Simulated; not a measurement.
# Se2Hf2Si2, PBE with spin-orbit coupling: a self-consistent calculation at fixed positions

Program: an electronic-structure code (development build), plane waves with its own PAW datasets. The cell is a crystal's, with a point defect. It was generated, and needn't be a real material.

## Input

Lengths are in Å, energies in eV and positions fractional. Keys for the starting density, mixing and convergence are left out.

```yaml
crystal:
  lattice:
    - [3.613459, -0.118507, 0.023958]
    - [-0.118507, 3.643351, -0.034114]
    - [0.054912, -0.07819, 8.07925]
  atoms:
    - { symbol: Se, position: [0.95449, 0.494781, 0.262775] }
    - { symbol: Hf, position: [0.475091, 0.983192, 0.747297] }
    - { symbol: Si, position: [0.948568, 0.985498, 0.013731] }
    - { symbol: Si, position: [0.49507, 0.475526, 0.998273] }
    - { symbol: Hf, position: [0.959294, 0.512728, 0.609433] }
    - { symbol: Se, position: [0.499379, 0.955718, 0.392923] }
kpoints:
  mp_grid: { grid: [5, 5, 3], shift: [0.5, 0.5, 0.5] }
magnetization:
  noncollinear: true
  spin_orbit: true
scf:
  occupations: { method: fermi_dirac }
hamiltonian:
  pseudopotentials: { kind: paw_fr }
  xc: pbe
basis:
  ecutwfc: 420
```

## Result

- Free energy: -43688.3177 eV per cell, -7281.3863 eV per atom (its zero depends on the PAW datasets)
- Energy extrapolated to zero smearing: -43688.2521 eV per cell
- Valence electrons: 92
- k-points at the start of the run: 38
- Spin: spinor wavefunctions, with every site's spin moment under 0.01 μB

Electrons near each atom are the smooth valence density's integral over a sphere (radii in Å: Se 1.40, Hf 1.40, Si 1.40). The spheres may overlap, only waves up to 11 Å⁻¹ are summed, and the values aren't ionic charges.

| Atom | Electrons |
|---|---|
| Se 1 | 15.13 |
| Hf 2 | 24.38 |
| Si 3 | 3.45 |
| Si 4 | 3.46 |
| Hf 5 | 24.16 |
| Se 6 | 15.09 |

Long-wave Fourier components of the smooth valence density, as the integral over the cell of the density times exp(-iG·r), in electrons:

| h k l | d, Å | Re | Im |
|---|---|---|---|
| 0 0 1 | 8.078 | -25.4 | 15.3 |
| 0 0 2 | 4.039 | -22.3 | -6.60 |
| 0 1 0 | 3.637 | -0.40 | 6.42 |
| 1 0 0 | 3.607 | -1.06 | 5.69 |
| 0 1 -1 | 3.339 | 7.50 | -14.9 |
| 1 0 1 | 3.309 | -2.31 | -14.3 |
| 0 1 1 | 3.294 | 4.86 | 7.42 |
| 1 0 -1 | 3.279 | -8.53 | 7.47 |
| 0 1 -2 | 2.728 | -5.79 | -23.7 |
| 1 0 2 | 2.707 | 10.7 | -22.6 |
| 0 0 3 | 2.693 | 16.6 | -1.30 |
| 0 1 2 | 2.678 | -8.23 | 22.3 |
| 1 0 -2 | 2.674 | 3.49 | 23.8 |
| 1 -1 0 | 2.649 | -48.7 | -5.77 |

This state isn't known to be the ground state.
